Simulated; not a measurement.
# PLiS4Ti, r2SCAN: a self-consistent calculation at fixed positions

Program: an electronic-structure code (development build), plane waves with its own PAW datasets. The cell is a known structure type with other elements put in, at an estimated volume. It was generated, and needn't be a real material.

## Input

Lengths are in Å, energies in eV and positions fractional. Keys for the starting density, mixing and convergence are left out.

```yaml
crystal:
  lattice:
    - [0.0, 5.83015442, 0.0]
    - [5.83015442, 0.0, 0.0]
    - [2.91507772, 2.91507772, -4.52858123]
  atoms:
    - { symbol: P, position: [0.75, 0.25, 0.5] }
    - { symbol: Li, position: [0.5, 0.5, 0.0] }
    - { symbol: S, position: [0.412, 0.9223, 0.7304] }
    - { symbol: S, position: [0.0777, 0.1424, 0.2696] }
    - { symbol: S, position: [0.8576, 0.3473, 0.7304] }
    - { symbol: S, position: [0.6527, 0.588, 0.2696] }
    - { symbol: Ti, position: [0.0, 0.0, 0.0] }
kpoints:
  mp_grid: { grid: [4, 4, 4], shift: [0.0, 0.0, 0.5] }
magnetization:
  spin_polarized: true
scf:
  occupations: { method: cold, width: 0.0445 }
hamiltonian:
  pseudopotentials: { kind: paw }
  xc: r2scan
basis:
  ecutwfc: 500
```

## Result

- Free energy: -7097.7817 eV per cell, -1013.9688 eV per atom (its zero depends on the PAW datasets)
- Energy extrapolated to zero smearing: -7097.7821 eV per cell
- Valence electrons: 44
- k-points at the start of the run: 32 (the crystal's symmetry wasn't imposed)
- Spin: collinear
- Total spin moment of the cell: about 2.0 μB

Electrons near each atom are the smooth valence density's integral over a sphere (radii in Å: P 1.39, Li 1.40, S 1.32, Ti 1.40). The spheres may overlap, only waves up to 11 Å⁻¹ are summed, and the values aren't ionic charges. The spin moments are the program's own, from other spheres that don't overlap.

| Atom | Electrons | Spin moment, μB |
|---|---|---|
| P 1 | 5.40 | 0.09 |
| Li 2 | 2.81 | 0.01 |
| S 3 | 5.52 | 0.01 |
| S 4 | 5.52 | 0.01 |
| S 5 | 5.52 | 0.01 |
| S 6 | 5.52 | 0.01 |
| Ti 7 | 11.02 | 1.21 |

Long-wave Fourier components of the smooth valence density, as its integral over the cell times exp(-iG·r), in electrons:

| h k l | d, Å | Re | Im |
|---|---|---|---|
| 0 1 1 | 4.902 | 7.64 | 5.86 |
| 1 0 1 | 4.902 | 7.64 | -5.86 |
| 0 1 0 | 4.902 | 7.64 | -5.86 |
| 1 0 0 | 4.902 | 7.64 | 5.86 |
| 0 0 1 | 4.529 | 6.42 | 0.00 |
| 1 -1 0 | 4.122 | 7.76 | 0.00 |
| 1 1 1 | 4.122 | 7.76 | 0.00 |
| 1 1 2 | 3.049 | 10.9 | 10.4 |
| 1 -1 1 | 3.049 | 11.0 | -10.4 |
| 1 -1 -1 | 3.049 | 11.0 | 10.4 |
| 1 1 0 | 3.049 | 10.9 | -10.4 |
| 0 2 1 | 2.915 | 1.41 | 0.00 |
| 2 0 1 | 2.915 | 1.41 | 0.00 |
| 0 1 2 | 2.681 | 4.72 | -0.06 |

This state isn't known to be the ground state.
